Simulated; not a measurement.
# La2B4, r2SCAN: a self-consistent calculation at fixed positions

Program: an electronic-structure code (development build), plane waves with its own PAW datasets. The cell is a known structure type with other elements put in, at an estimated volume. It was generated, and needn't be a real material.

## Input

Lengths are in Å, energies in eV and positions fractional. Keys for the starting density, mixing and convergence are left out.

```yaml
crystal:
  lattice:
    - [0.0, 3.699693, 3.699693]
    - [3.699693, 0.0, 3.699693]
    - [3.699693, 3.699693, 0.0]
  atoms:
    - { symbol: La, position: [0.0, 0.0, 0.0] }
    - { symbol: La, position: [0.25, 0.25, 0.25] }
    - { symbol: B, position: [0.625, 0.625, 0.625] }
    - { symbol: B, position: [0.125, 0.625, 0.625] }
    - { symbol: B, position: [0.625, 0.625, 0.125] }
    - { symbol: B, position: [0.625, 0.125, 0.625] }
kpoints:
  mp_grid: { grid: [4, 4, 4], shift: [0.0, 0.0, 0.0] }
magnetization:
  spin_polarized: false
scf:
  occupations: { method: fermi_dirac }
  lower_state_search: "off"
hamiltonian:
  pseudopotentials: { kind: paw }
  xc: r2scan
basis:
  ecutwfc: 500
```

## Result

- Free energy: -13150.0770 eV per cell, -2191.6795 eV per atom (its zero depends on the PAW datasets)
- Energy extrapolated to zero smearing: -13150.0386 eV per cell
- Valence electrons: 34
- k-points at the start of the run: 8
- Spin: not polarised

Electrons near each atom are the smooth valence density's integral over a sphere (radii in Å: La 1.40, B 1.15). The spheres may overlap, only waves up to 11 Å⁻¹ are summed, and the values aren't ionic charges.

| Atom | Electrons |
|---|---|
| La 1 | 8.31 |
| La 2 | 8.31 |
| B 3 | 2.22 |
| B 4 | 2.22 |
| B 5 | 2.22 |
| B 6 | 2.22 |

Long-wave Fourier components of the smooth valence density, as its integral over the cell times exp(-iG·r), in electrons:

| h k l | d, Å | Re | Im |
|---|---|---|---|
| 0 0 1 | 4.272 | 3.51 | -3.51 |
| 0 1 0 | 4.272 | 3.51 | -3.51 |
| 1 0 0 | 4.272 | 3.51 | -3.51 |
| 1 1 1 | 4.272 | 3.51 | 3.51 |
| 0 1 -1 | 2.616 | 5.89 | 0.00 |
| 1 0 -1 | 2.616 | 5.89 | 0.00 |
| 1 1 2 | 2.616 | 5.89 | 0.00 |
| 1 -1 0 | 2.616 | 5.89 | 0.00 |
| 1 2 1 | 2.616 | 5.89 | 0.00 |
| 2 1 1 | 2.616 | 5.89 | 0.00 |
| 0 1 2 | 2.231 | 2.94 | 2.94 |
| 0 2 1 | 2.231 | 2.94 | 2.94 |
| 1 0 2 | 2.231 | 2.94 | 2.94 |
| 1 1 -1 | 2.231 | 2.94 | -2.94 |

This state isn't known to be the ground state.
